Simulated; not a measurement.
# Os2Se4, r2SCAN: a self-consistent calculation at fixed positions

Program: an electronic-structure code (development build), plane waves with its own PAW datasets. The cell is a known structure type with other elements put in, at an estimated volume. It was generated, and needn't be a real material. It carries a charge of -2 e.

## Input

Lengths are in Å, energies in eV and positions fractional. Keys for the starting density, mixing and convergence are left out.

```yaml
crystal:
  lattice:
    - [3.62005276, 0.0, 0.0]
    - [0.0, 4.76944563, 0.0]
    - [0.0, 0.0, 5.7899354]
  atoms:
    - { symbol: Os, position: [0.0, 0.0, 0.0] }
    - { symbol: Os, position: [0.5, 0.5, 0.5] }
    - { symbol: Se, position: [0.0, 0.203, 0.375] }
    - { symbol: Se, position: [0.5, 0.297, 0.875] }
    - { symbol: Se, position: [0.0, 0.797, 0.625] }
    - { symbol: Se, position: [0.5, 0.703, 0.125] }
kpoints:
  mp_grid: { grid: [5, 4, 3], shift: [0.5, 0.0, 0.0] }
magnetization:
  spin_polarized: false
scf:
  occupations: { method: fermi_dirac }
  lower_state_search: "off"
hamiltonian:
  pseudopotentials: { kind: paw }
  xc: r2scan
total_charge: -2
basis:
  ecutwfc: 500
```

## Result

- Free energy: -44671.8958 eV per cell, -7445.3160 eV per atom (its zero depends on the PAW datasets)
- Energy extrapolated to zero smearing: -44671.8373 eV per cell
- Valence electrons: 98
- k-points at the start of the run: 18
- Spin: not polarised

Electrons near each atom are the smooth valence density's integral over a sphere (radii in Å: Os 1.40, Se 1.40). The spheres may overlap, only waves up to 11 Å⁻¹ are summed, and the values aren't ionic charges.

| Atom | Electrons |
|---|---|
| Os 1 | 15.67 |
| Os 2 | 15.67 |
| Se 3 | 15.82 |
| Se 4 | 15.82 |
| Se 5 | 15.82 |
| Se 6 | 15.82 |

Long-wave Fourier components of the smooth valence density, as the integral over the cell of the density times exp(-iG·r), in electrons:

| h k l | d, Å | Re | Im |
|---|---|---|---|
| 0 1 1 | 3.681 | 11.9 | 0.00 |
| 0 1 -1 | 3.681 | 11.9 | 0.00 |
| 1 0 1 | 3.070 | -12.4 | 0.00 |
| 1 0 -1 | 3.070 | -12.4 | 0.00 |
| 0 0 2 | 2.895 | 17.8 | 0.00 |
| 1 1 0 | 2.884 | 30.0 | 0.00 |
| 1 -1 0 | 2.884 | 30.0 | 0.00 |
| 1 1 1 | 2.581 | -26.5 | 0.00 |
| 1 1 -1 | 2.581 | 26.5 | 0.00 |
| 1 -1 1 | 2.581 | 26.5 | 0.00 |
| 1 -1 -1 | 2.581 | -26.5 | 0.00 |
| 0 1 2 | 2.475 | 36.3 | 0.00 |
| 0 1 -2 | 2.475 | -36.3 | 0.00 |
| 0 2 0 | 2.385 | -16.8 | 0.00 |

This state isn't known to be the ground state.
